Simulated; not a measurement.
# Sr2Ga4, a composed functional: a self-consistent calculation at fixed positions

Program: an electronic-structure code (development build), plane waves with its own PAW datasets. The cell is a known structure type with other elements put in, at an estimated volume. It was generated, and needn't be a real material.

## Input

Lengths are in Å, energies in eV and positions fractional. Keys for the starting density, mixing and convergence are left out.

```yaml
crystal:
  lattice:
    - [0.0, 4.604655, 0.0]
    - [4.604655, 0.0, 0.0]
    - [2.302328, 2.302328, -7.195489]
  atoms:
    - { symbol: Sr, position: [0.875, 0.125, 0.75] }
    - { symbol: Sr, position: [0.125, 0.875, 0.25] }
    - { symbol: Ga, position: [0.54103, 0.29103, 0.41794] }
    - { symbol: Ga, position: [0.29103, 0.54103, 0.91794] }
    - { symbol: Ga, position: [0.45897, 0.70897, 0.58206] }
    - { symbol: Ga, position: [0.70897, 0.45897, 0.08206] }
kpoints:
  mp_grid: { grid: [4, 4, 3], shift: [0.0, 0.0, 0.5] }
magnetization:
  spin_polarized: false
scf:
  occupations: { method: fermi_dirac }
  lower_state_search: "off"
hamiltonian:
  pseudopotentials: { kind: paw }
  xc: { exchange: slater, correlation: pbe }
basis:
  ecutwfc: 420
```

## Result

- Free energy: -21495.5241 eV per cell, -3582.5874 eV per atom (its zero depends on the PAW datasets)
- Energy extrapolated to zero smearing: -21495.4530 eV per cell
- Valence electrons: 72
- k-points at the start of the run: 17
- Spin: not polarised

Electrons near each atom are the smooth valence density's integral over a sphere (radii in Å: Sr 1.40, Ga 1.40). The spheres may overlap, only waves up to 11 Å⁻¹ are summed, and the values aren't ionic charges.

| Atom | Electrons |
|---|---|
| Sr 1 | 8.00 |
| Sr 2 | 8.00 |
| Ga 3 | 12.01 |
| Ga 4 | 12.01 |
| Ga 5 | 12.01 |
| Ga 6 | 12.01 |

Long-wave Fourier components of the smooth valence density, as its integral over the cell times exp(-iG·r), in electrons:

| h k l | d, Å | Re | Im |
|---|---|---|---|
| 0 1 0 | 4.386 | -17.0 | 0.00 |
| 0 1 1 | 4.386 | -17.0 | 0.00 |
| 1 0 0 | 4.386 | -17.0 | 0.00 |
| 1 0 1 | 4.386 | 17.0 | 0.00 |
| 0 0 2 | 3.598 | 9.31 | 0.00 |
| 0 1 -1 | 3.322 | -7.56 | 0.00 |
| 1 0 -1 | 3.322 | 7.56 | 0.00 |
| 0 1 2 | 3.322 | -7.56 | 0.00 |
| 1 0 2 | 3.322 | -7.56 | 0.00 |
| 1 1 0 | 2.966 | 26.8 | 0.00 |
| 1 1 2 | 2.966 | -26.8 | 0.00 |
| 1 -1 1 | 2.966 | -26.8 | 0.00 |
| 1 -1 -1 | 2.966 | 26.8 | 0.00 |
| 0 1 3 | 2.441 | -24.5 | 0.00 |

This state isn't known to be the ground state.
